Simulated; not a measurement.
# SeK2, HSE06: a self-consistent calculation at fixed positions

Program: an electronic-structure code (development build), plane waves with its own PAW datasets. The cell matches entry 1011376 of the Crystallography Open Database, at 1.034 times its volume per atom.

## Input

Lengths are in Å, energies in eV and positions fractional. Keys for the starting density, mixing and convergence are left out.

```yaml
crystal:
  lattice:
    - [0.0, 3.881235, 3.881235]
    - [3.881235, 0.0, 3.881235]
    - [3.881235, 3.881235, 0.0]
  atoms:
    - { symbol: Se, position: [0.0, 0.0, 0.0] }
    - { symbol: K, position: [0.25, 0.25, 0.25] }
    - { symbol: K, position: [0.75, 0.75, 0.75] }
kpoints:
  mp_grid: { grid: [2, 2, 2], shift: [0, 0, 0] }
magnetization:
  spin_polarized: false
scf:
  occupations: { method: fermi_dirac, width: 0.0468 }
hamiltonian:
  pseudopotentials: { kind: paw }
  xc: hse06
basis:
  ecutwfc: 420
```

## Result

The hybrid ran on the mesh above. Its free energy and density were then corrected to a 4×4×4 mesh, by adding the change that a PBE run showed between the two meshes.

- Free energy: -8551.4226 eV per cell, -2850.4742 eV per atom (its zero depends on the PAW datasets)
- Valence electrons: 34
- k-points at the start of the run: 3
- Spin: not polarised

Electrons near each atom are the smooth valence density's integral over a sphere (radii in Å: Se 1.40, K 1.40). The spheres may overlap, only waves up to 11 Å⁻¹ are summed, and the values aren't ionic charges.

| Atom | Electrons |
|---|---|
| Se 1 | 15.03 |
| K 2 | 7.83 |
| K 3 | 7.83 |

Long-wave Fourier components of the smooth valence density, as its integral over the cell times exp(-iG·r), in electrons:

| h k l | d, Å | Re | Im |
|---|---|---|---|
| 0 0 1 | 4.482 | 13.6 | 0.00 |
| 0 1 0 | 4.482 | 13.6 | 0.00 |
| 1 0 0 | 4.482 | 13.6 | 0.00 |
| 1 1 1 | 4.482 | 13.6 | 0.00 |
| 0 1 1 | 3.881 | 0.47 | 0.00 |
| 1 0 1 | 3.881 | 0.47 | 0.00 |
| 1 1 0 | 3.881 | 0.47 | 0.00 |
| 0 1 -1 | 2.744 | 19.5 | 0.00 |
| 1 0 -1 | 2.744 | 19.5 | 0.00 |
| 1 1 2 | 2.744 | 19.5 | 0.00 |
| 1 2 1 | 2.744 | 19.5 | 0.00 |
| 1 -1 0 | 2.744 | 19.5 | 0.00 |
| 2 1 1 | 2.744 | 19.5 | 0.00 |
| 0 1 2 | 2.341 | 8.88 | 0.00 |

This state isn't known to be the ground state.
